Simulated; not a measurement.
# S7Y4K2Cu2, a composed functional: a self-consistent calculation at fixed positions

Program: an electronic-structure code (development build), plane waves with its own PAW datasets. The cell is a crystal's, with a point defect. It was generated, and needn't be a real material.

## Input

Lengths are in Å, energies in eV and positions fractional. Keys for the starting density, mixing and convergence are left out.

```yaml
crystal:
  lattice:
    - [3.992769, 0.000486, -7.8e-05]
    - [1.995562, -6.750811, 4.0e-06]
    - [0.000272, 8.8e-05, -13.820987]
  atoms:
    - { symbol: S, position: [0.218113, 0.47713, 0.396277] }
    - { symbol: S, position: [0.634818, 0.566668, 0.904535] }
    - { symbol: S, position: [0.279884, 0.496896, 0.111662] }
    - { symbol: "Y", position: [0.379779, 0.276726, 0.934534] }
    - { symbol: "Y", position: [0.585603, 0.724173, 0.432105] }
    - { symbol: "Y", position: [0.66504, 0.72084, 0.05156] }
    - { symbol: "Y", position: [0.393377, 0.254055, 0.551397] }
    - { symbol: S, position: [0.998632, 0.01811, 0.990277] }
    - { symbol: S, position: [0.986541, 0.995443, 0.50218] }
    - { symbol: K, position: [0.085765, 0.80286, 0.747254] }
    - { symbol: K, position: [0.912851, 0.248121, 0.250443] }
    - { symbol: S, position: [0.399694, 0.156318, 0.737328] }
    - { symbol: S, position: [0.613655, 0.848401, 0.243766] }
    - { symbol: Cu, position: [0.876884, 0.286644, 0.72876] }
    - { symbol: Cu, position: [0.139423, 0.690164, 0.252476] }
kpoints:
  mp_grid: { grid: [5, 3, 2], shift: [0.5, 0.5, 0.5] }
magnetization:
  spin_polarized: false
scf:
  occupations: { method: fermi_dirac }
  lower_state_search: "off"
hamiltonian:
  pseudopotentials: { kind: paw }
  xc:
    exchange: { pbe: { weight: 1.0, kappa: 0.734, mu: 0.2012 } }
    correlation: lda
basis:
  ecutwfc: 420
```

## Result

- Free energy: -38349.0475 eV per cell, -2556.6032 eV per atom (its zero depends on the PAW datasets)
- Energy extrapolated to zero smearing: -38349.0035 eV per cell
- Valence electrons: 142
- k-points at the start of the run: 15
- Spin: not polarised

Electrons near each atom are the smooth valence density's integral over a sphere (radii in Å: S 1.32, Y 1.40, K 1.40, Cu 1.40). The spheres may overlap, only waves up to 11 Å⁻¹ are summed, and the values aren't ionic charges.

| Atom | Electrons |
|---|---|
| S 1 | 5.55 |
| S 2 | 5.58 |
| S 3 | 5.53 |
| Y 4 | 8.82 |
| Y 5 | 8.86 |
| Y 6 | 9.03 |
| Y 7 | 8.89 |
| S 8 | 5.40 |
| S 9 | 5.43 |
| K 10 | 7.83 |
| K 11 | 7.85 |
| S 12 | 5.69 |
| S 13 | 5.59 |
| Cu 14 | 18.74 |
| Cu 15 | 18.86 |

Long-wave Fourier components of the smooth valence density, as its integral over the cell times exp(-iG·r), in electrons:

| h k l | d, Å | Re | Im |
|---|---|---|---|
| 0 0 1 | 13.821 | 1.47 | -3.89 |
| 0 0 2 | 6.910 | -19.6 | 2.08 |
| 0 1 0 | 6.751 | -11.8 | -0.62 |
| 0 1 -1 | 6.066 | -42.5 | -4.44 |
| 0 1 1 | 6.066 | 33.5 | 13.8 |
| 0 1 -2 | 4.829 | 11.3 | 4.28 |
| 0 1 2 | 4.829 | -1.40 | -3.52 |
| 0 0 3 | 4.607 | 7.01 | -1.18 |
| 1 0 0 | 3.829 | 12.3 | -4.35 |
| 1 1 0 | 3.829 | 9.70 | 3.29 |
| 0 1 -3 | 3.805 | 1.29 | -4.57 |
| 0 1 3 | 3.805 | -3.03 | -3.15 |
| 1 0 1 | 3.690 | -14.7 | 2.79 |
| 1 0 -1 | 3.690 | 10.0 | 3.31 |

This state isn't known to be the ground state.
